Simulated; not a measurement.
# Se2F2Tb2, PBE: a self-consistent calculation at fixed positions

Program: an electronic-structure code (development build), plane waves with its own PAW datasets. The cell is a known structure type with other elements put in, then strained and with its atoms displaced. It was generated, and needn't be a real material.

## Input

Lengths are in Å, energies in eV and positions fractional. Keys for the starting density, mixing and convergence are left out.

```yaml
crystal:
  lattice:
    - [3.947707, -0.018158, -0.006532]
    - [-0.018158, 3.975518, 0.01455]
    - [-0.011724, 0.026114, 7.190323]
  atoms:
    - { symbol: Se, position: [0.252599, 0.241382, 0.647651] }
    - { symbol: Se, position: [0.750624, 0.746931, 0.351558] }
    - { symbol: F, position: [0.750718, 0.251999, 0.996897] }
    - { symbol: F, position: [0.263659, 0.755738, 0.001995] }
    - { symbol: Tb, position: [0.240897, 0.225688, 0.229958] }
    - { symbol: Tb, position: [0.73122, 0.750148, 0.768609] }
kpoints:
  mp_grid: { grid: [5, 5, 3], shift: [0.0, 0.0, 0.0] }
magnetization:
  spin_polarized: false
scf:
  occupations: { method: fermi_dirac }
  lower_state_search: "off"
hamiltonian:
  pseudopotentials: { kind: paw }
  xc: pbe
basis:
  ecutwfc: 420
```

## Result

- Free energy: -32442.5107 eV per cell, -5407.0851 eV per atom (its zero depends on the PAW datasets)
- Energy extrapolated to zero smearing: -32441.6880 eV per cell
- Valence electrons: 84
- k-points at the start of the run: 38
- Spin: not polarised

Electrons near each atom are the smooth valence density's integral over a sphere (radii in Å: Se 1.40, F 0.96, Tb 1.40). The spheres may overlap, only waves up to 11 Å⁻¹ are summed, and the values aren't ionic charges.

| Atom | Electrons |
|---|---|
| Se 1 | 15.07 |
| Se 2 | 15.07 |
| F 3 | 6.69 |
| F 4 | 6.69 |
| Tb 5 | 16.71 |
| Tb 6 | 16.71 |

Long-wave Fourier components of the smooth valence density, as its integral over the cell times exp(-iG·r), in electrons:

| h k l | d, Å | Re | Im |
|---|---|---|---|
| 0 0 1 | 7.190 | -0.20 | 0.02 |
| 0 1 0 | 3.975 | 2.73 | 0.17 |
| 1 0 0 | 3.948 | -1.50 | -0.05 |
| 0 0 2 | 3.595 | -20.5 | -0.18 |
| 0 1 1 | 3.490 | -5.90 | -1.30 |
| 0 1 -1 | 3.468 | 6.12 | 1.17 |
| 1 0 -1 | 3.465 | 5.92 | 2.37 |
| 1 0 1 | 3.456 | -6.85 | -2.48 |
| 1 -1 0 | 2.814 | 32.2 | -0.50 |
| 1 1 0 | 2.788 | -31.8 | -4.84 |
| 0 1 2 | 2.676 | -25.5 | -1.38 |
| 1 0 -2 | 2.662 | 24.8 | 0.15 |
| 0 1 -2 | 2.657 | 22.3 | 0.84 |
| 1 0 2 | 2.654 | -24.2 | -0.29 |

This state isn't known to be the ground state.
